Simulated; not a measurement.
# HfAg4Tl2, a composed functional: a self-consistent calculation at fixed positions

Program: an electronic-structure code (development build), plane waves with its own PAW datasets. The cell is a known structure type with other elements put in, then strained and with its atoms displaced. It was generated, and needn't be a real material.

## Input

Lengths are in Å, energies in eV and positions fractional. Keys for the starting density, mixing and convergence are left out.

```yaml
crystal:
  lattice:
    - [4.739444, 0.023746, 0.023097]
    - [-2.349158, 4.110103, 0.003788]
    - [0.02694, -2.716812, 8.122655]
  atoms:
    - { symbol: Hf, position: [0.056034, 0.01947, 0.97804] }
    - { symbol: Ag, position: [0.10235, 0.234648, 0.42014] }
    - { symbol: Ag, position: [0.924879, 0.790635, 0.579147] }
    - { symbol: Ag, position: [0.440915, 0.915742, 0.339589] }
    - { symbol: Ag, position: [0.519245, 0.02434, 0.721655] }
    - { symbol: Tl, position: [0.165043, 0.529574, 0.748583] }
    - { symbol: Tl, position: [0.763296, 0.492346, 0.237083] }
kpoints:
  mp_grid: { grid: [3, 3, 1], shift: [0, 0, 0] }
magnetization:
  spin_polarized: false
scf:
  occupations: { method: fermi_dirac }
hamiltonian:
  pseudopotentials: { kind: paw }
  xc:
    exchange: pbe
    correlation: pbe
    exx: { coeff: 0.192, omega: 0.289 }
basis:
  ecutwfc: 420
```

## Result

The hybrid ran on the mesh above. Its free energy and density were then corrected to a 5×5×3 mesh, by adding the change that a PBE run showed between the two meshes.

- Free energy: -68982.1235 eV per cell, -9854.5891 eV per atom (its zero depends on the PAW datasets)
- Valence electrons: 128
- k-points at the start of the run: 5
- Spin: not polarised

Electrons near each atom are the smooth valence density's integral over a sphere (radii in Å: Hf 1.40, Ag 1.40, Tl 1.40). The spheres may overlap, only waves up to 11 Å⁻¹ are summed, and the values aren't ionic charges.

| Atom | Electrons |
|---|---|
| Hf 1 | 23.54 |
| Ag 2 | 18.17 |
| Ag 3 | 18.22 |
| Ag 4 | 18.10 |
| Ag 5 | 18.50 |
| Tl 6 | 11.80 |
| Tl 7 | 11.36 |

Long-wave Fourier components of the smooth valence density, as its integral over the cell times exp(-iG·r), in electrons:

| h k l | d, Å | Re | Im |
|---|---|---|---|
| 0 0 1 | 8.132 | -19.2 | 5.77 |
| 1 0 0 | 4.077 | 20.8 | -11.7 |
| 0 0 2 | 4.066 | -2.69 | 12.4 |
| 0 1 -1 | 4.059 | 12.3 | -13.5 |
| 1 -1 0 | 4.032 | 2.82 | -5.01 |
| 0 1 0 | 3.914 | 34.9 | 3.59 |
| 1 0 -1 | 3.894 | 3.05 | -5.75 |
| 1 -1 1 | 3.884 | 10.5 | -10.5 |
| 1 0 1 | 3.437 | 8.81 | 2.20 |
| 0 1 -2 | 3.403 | 1.58 | -15.1 |
| 1 -1 -1 | 3.390 | 12.2 | -2.10 |
| 0 1 1 | 3.160 | -1.70 | 1.64 |
| 1 -1 2 | 3.142 | 31.2 | -4.91 |
| 1 0 -2 | 3.132 | 21.8 | -4.18 |

This state isn't known to be the ground state.
